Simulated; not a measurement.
# BiAgCs2Br6, a composed functional: a self-consistent calculation at fixed positions

Program: an electronic-structure code (development build), plane waves with its own PAW datasets. The cell is a known structure type with other elements put in, at an estimated volume, with no exact symmetry. It was generated, and needn't be a real material.

## Input

Lengths are in Å, energies in eV and positions fractional. Keys for the starting density, mixing and convergence are left out.

```yaml
crystal:
  lattice:
    - [-0.02830787, 5.59894977, 5.61414715]
    - [5.58921956, -0.01469649, 5.60053577]
    - [5.57782103, 5.57393986, -0.00329895]
  atoms:
    - { symbol: Bi, position: [0.967038, 0.00425, 0.026216] }
    - { symbol: Ag, position: [0.508887, 0.494643, 0.488041] }
    - { symbol: Cs, position: [0.256517, 0.253652, 0.225915] }
    - { symbol: Cs, position: [0.747083, 0.747454, 0.727834] }
    - { symbol: Br, position: [0.245724, 0.763886, 0.244463] }
    - { symbol: Br, position: [0.269343, 0.742522, 0.7619] }
    - { symbol: Br, position: [0.717747, 0.239006, 0.765331] }
    - { symbol: Br, position: [0.74696, 0.254823, 0.229389] }
    - { symbol: Br, position: [0.249512, 0.24462, 0.739309] }
    - { symbol: Br, position: [0.759732, 0.73809, 0.243834] }
kpoints:
  mp_grid: { grid: [3, 3, 3], shift: [0.0, 0.0, 0.0] }
magnetization:
  spin_polarized: false
scf:
  occupations: { method: cold, width: 0.0372 }
  lower_state_search: "off"
hamiltonian:
  pseudopotentials: { kind: paw }
  xc: { exchange: { rpbe: 0.27, rpw86: 0.73 }, correlation: lyp }
basis:
  ecutwfc: 420
```

## Result

- Free energy: -48359.4170 eV per cell, -4835.9417 eV per atom (its zero depends on the PAW datasets)
- Energy extrapolated to zero smearing: -48359.4170 eV per cell
- Valence electrons: 94
- k-points at the start of the run: 14
- Spin: not polarised

Electrons near each atom are the smooth valence density's integral over a sphere (radii in Å: Bi 1.40, Ag 1.40, Cs 1.40, Br 1.40). The spheres may overlap, only waves up to 11 Å⁻¹ are summed, and the values aren't ionic charges.

| Atom | Electrons |
|---|---|
| Bi 1 | 12.72 |
| Ag 2 | 17.91 |
| Cs 3 | 6.65 |
| Cs 4 | 6.65 |
| Br 5 | 6.09 |
| Br 6 | 6.08 |
| Br 7 | 6.10 |
| Br 8 | 6.17 |
| Br 9 | 6.08 |
| Br 10 | 6.13 |

Long-wave Fourier components of the smooth valence density, as its integral over the cell times exp(-iG·r), in electrons:

| h k l | d, Å | Re | Im |
|---|---|---|---|
| 1 0 0 | 6.492 | -6.73 | 3.26 |
| 0 1 0 | 6.471 | -4.64 | -0.90 |
| 0 0 1 | 6.454 | -2.86 | -3.13 |
| 1 1 1 | 6.449 | -3.32 | -0.67 |
| 1 1 0 | 5.609 | 26.6 | 2.34 |
| 0 1 1 | 5.598 | 26.8 | -1.87 |
| 1 0 1 | 5.594 | 26.9 | -1.77 |
| 1 -1 0 | 3.971 | 25.0 | -0.35 |
| 1 0 -1 | 3.968 | 24.2 | 2.82 |
| 2 1 1 | 3.964 | 25.0 | 0.66 |
| 0 1 -1 | 3.957 | 25.0 | -0.97 |
| 1 2 1 | 3.956 | 25.0 | 1.81 |
| 1 1 2 | 3.943 | 24.8 | 3.56 |
| 2 1 0 | 3.388 | -7.66 | 4.08 |

This state isn't known to be the ground state.
